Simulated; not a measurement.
# B2Ga4, PBEsol: a self-consistent calculation at fixed positions

Program: an electronic-structure code (development build), plane waves with its own PAW datasets. The cell is a known structure type with other elements put in, then strained and with its atoms displaced. It was generated, and needn't be a real material.

## Input

Lengths are in Å, energies in eV and positions fractional. Keys for the starting density, mixing and convergence are left out.

```yaml
crystal:
  lattice:
    - [4.140803, 0.081068, 0.059245]
    - [-2.000194, 3.507743, -0.083261]
    - [0.095246, -0.099571, 6.629957]
  atoms:
    - { symbol: B, position: [0.932318, 0.006886, 0.259898] }
    - { symbol: B, position: [0.983661, 0.986282, 0.731018] }
    - { symbol: Ga, position: [0.319288, 0.614519, 0.429367] }
    - { symbol: Ga, position: [0.657664, 0.434208, 0.983071] }
    - { symbol: Ga, position: [0.287278, 0.636838, 0.046051] }
    - { symbol: Ga, position: [0.655491, 0.338804, 0.557344] }
kpoints:
  mp_grid: { grid: [5, 5, 3], shift: [0.5, 0.0, 0.0] }
magnetization:
  spin_polarized: false
scf:
  occupations: { method: methfessel_paxton, width: 0.157 }
  lower_state_search: "off"
hamiltonian:
  pseudopotentials: { kind: paw }
  xc: pbesol
basis:
  ecutwfc: 420
```

## Result

- Free energy: -15270.7697 eV per cell, -2545.1283 eV per atom (its zero depends on the PAW datasets)
- Energy extrapolated to zero smearing: -15270.7696 eV per cell
- Valence electrons: 58
- k-points at the start of the run: 38
- Spin: not polarised

Electrons near each atom are the smooth valence density's integral over a sphere (radii in Å: B 1.15, Ga 1.40). The spheres may overlap, only waves up to 11 Å⁻¹ are summed, and the values aren't ionic charges.

| Atom | Electrons |
|---|---|
| B 1 | 2.17 |
| B 2 | 2.09 |
| Ga 3 | 12.15 |
| Ga 4 | 12.28 |
| Ga 5 | 12.33 |
| Ga 6 | 12.06 |

Long-wave Fourier components of the smooth valence density, as its integral over the cell times exp(-iG·r), in electrons:

| h k l | d, Å | Re | Im |
|---|---|---|---|
| 0 0 1 | 6.625 | 0.90 | -3.05 |
| 1 0 0 | 3.637 | -14.4 | -1.30 |
| 0 1 0 | 3.545 | -24.9 | 1.72 |
| 1 -1 0 | 3.513 | -7.79 | -0.49 |
| 0 0 2 | 3.313 | 27.6 | -2.26 |
| 1 0 1 | 3.202 | -8.33 | -0.57 |
| 1 0 -1 | 3.175 | 10.4 | -0.60 |
| 0 1 -1 | 3.167 | -11.3 | 2.82 |
| 1 -1 1 | 3.157 | 12.5 | -0.41 |
| 0 1 1 | 3.086 | 3.96 | 6.87 |
| 1 -1 -1 | 3.053 | -8.36 | -3.57 |
| 1 0 2 | 2.462 | -8.53 | 0.38 |
| 1 -1 2 | 2.460 | -13.5 | -0.15 |
| 0 1 -2 | 2.459 | -15.6 | 0.76 |

This state isn't known to be the ground state.
